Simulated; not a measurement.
# DyRu5, PBE: a self-consistent calculation at fixed positions

Program: an electronic-structure code (development build), plane waves with its own PAW datasets. The cell is a known structure type with other elements put in, then strained and with its atoms displaced. It was generated, and needn't be a real material.

## Input

Lengths are in Å, energies in eV and positions fractional. Keys for the starting density, mixing and convergence are left out.

```yaml
crystal:
  lattice:
    - [5.126651, -0.074528, 0.005952]
    - [-2.627869, 4.551075, 0.034656]
    - [0.00496, 0.036206, 4.368561]
  atoms:
    - { symbol: Dy, position: [0.001703, 0.988902, 0.019364] }
    - { symbol: Ru, position: [0.506257, 0.975202, 0.473881] }
    - { symbol: Ru, position: [0.510286, 0.510235, 0.518448] }
    - { symbol: Ru, position: [0.003144, 0.511102, 0.484581] }
    - { symbol: Ru, position: [0.349584, 0.662911, 0.960878] }
    - { symbol: Ru, position: [0.66003, 0.332754, 0.011677] }
kpoints:
  mp_grid: { grid: [4, 4, 4], shift: [0.0, 0.5, 0.5] }
magnetization:
  spin_polarized: false
scf:
  occupations: { method: fermi_dirac }
  lower_state_search: "off"
hamiltonian:
  pseudopotentials: { kind: paw }
  xc: pbe
basis:
  ecutwfc: 420
```

## Result

- Free energy: -39993.9855 eV per cell, -6665.6643 eV per atom (its zero depends on the PAW datasets)
- Energy extrapolated to zero smearing: -39993.5313 eV per cell
- Valence electrons: 100
- k-points at the start of the run: 32
- Spin: not polarised

Electrons near each atom are the smooth valence density's integral over a sphere (radii in Å: Dy 1.40, Ru 1.40). The spheres may overlap, only waves up to 11 Å⁻¹ are summed, and the values aren't ionic charges.

| Atom | Electrons |
|---|---|
| Dy 1 | 17.94 |
| Ru 2 | 15.39 |
| Ru 3 | 15.45 |
| Ru 4 | 15.38 |
| Ru 5 | 15.36 |
| Ru 6 | 15.24 |

Long-wave Fourier components of the smooth valence density, as its integral over the cell times exp(-iG·r), in electrons:

| h k l | d, Å | Re | Im |
|---|---|---|---|
| 1 -1 0 | 4.513 | -7.30 | 1.01 |
| 0 1 0 | 4.512 | -9.69 | 4.60 |
| 1 0 0 | 4.402 | -10.7 | 1.31 |
| 0 0 1 | 4.368 | 3.02 | -1.59 |
| 0 1 1 | 3.165 | 10.7 | -6.72 |
| 1 -1 -1 | 3.148 | 17.0 | -3.92 |
| 1 -1 1 | 3.129 | 11.4 | -0.79 |
| 1 0 1 | 3.117 | 14.2 | -3.50 |
| 0 1 -1 | 3.112 | 15.2 | 1.94 |
| 1 0 -1 | 3.085 | 9.02 | 2.69 |
| 1 -2 0 | 2.627 | 20.0 | 0.71 |
| 2 -1 0 | 2.562 | 18.7 | -3.83 |
| 1 1 0 | 2.562 | 19.2 | -0.94 |
| 1 -2 -1 | 2.265 | 29.2 | -4.57 |

This state isn't known to be the ground state.
